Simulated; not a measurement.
# Be2, LDA: a self-consistent calculation at fixed positions

Program: an electronic-structure code (development build), plane waves with its own PAW datasets. The cell is a known structure type with other elements put in, then strained and with its atoms displaced. It was generated, and needn't be a real material.

## Input

Lengths are in Å, energies in eV and positions fractional. Keys for the starting density, mixing and convergence are left out.

```yaml
crystal:
  lattice:
    - [-0.013346, 1.964173, 1.98945]
    - [1.939258, 0.001115, 1.974989]
    - [1.938818, 1.949272, 0.001555]
  atoms:
    - { symbol: Be, position: [0.97098, 0.000866, 0.987604] }
    - { symbol: Be, position: [0.250565, 0.211348, 0.277046] }
kpoints:
  mp_grid: { grid: [8, 8, 8], shift: [0.0, 0.0, 0.0] }
magnetization:
  spin_polarized: false
scf:
  occupations: { method: fermi_dirac }
  lower_state_search: "off"
hamiltonian:
  pseudopotentials: { kind: paw }
  xc: lda
basis:
  ecutwfc: 420
```

## Result

- Free energy: -170.7465 eV per cell, -85.3732 eV per atom (its zero depends on the PAW datasets)
- Energy extrapolated to zero smearing: -170.7333 eV per cell
- Valence electrons: 4
- k-points at the start of the run: 260
- Spin: not polarised

Electrons near each atom are the smooth valence density's integral over a sphere (radii in Å: Be 1.31). The spheres may overlap, only waves up to 11 Å⁻¹ are summed, and the values aren't ionic charges.

| Atom | Electrons |
|---|---|
| Be 1 | 2.76 |
| Be 2 | 2.76 |

Long-wave Fourier components of the smooth valence density, as its integral over the cell times exp(-iG·r), in electrons:

| h k l | d, Å | Re | Im |
|---|---|---|---|
| 1 0 0 | 2.281 | 0.21 | -0.17 |
| 1 1 1 | 2.260 | 0.19 | 0.26 |
| 0 1 0 | 2.259 | 0.26 | -0.21 |
| 0 0 1 | 2.258 | 0.15 | -0.17 |
| 2 1 1 | 1.398 | -0.13 | -0.03 |
| 1 0 -1 | 1.393 | -0.17 | -0.02 |
| 0 1 -1 | 1.386 | -0.13 | -0.02 |
| 1 -1 0 | 1.384 | -0.12 | 0.00 |
| 1 2 1 | 1.384 | -0.10 | -0.03 |
| 1 1 2 | 1.375 | -0.12 | -0.01 |
| 2 1 0 | 1.197 | -0.05 | -0.09 |
| 2 2 1 | 1.191 | -0.07 | 0.03 |
| 1 1 -1 | 1.190 | -0.09 | 0.05 |
| 1 2 0 | 1.187 | -0.03 | -0.06 |

This state isn't known to be the ground state.
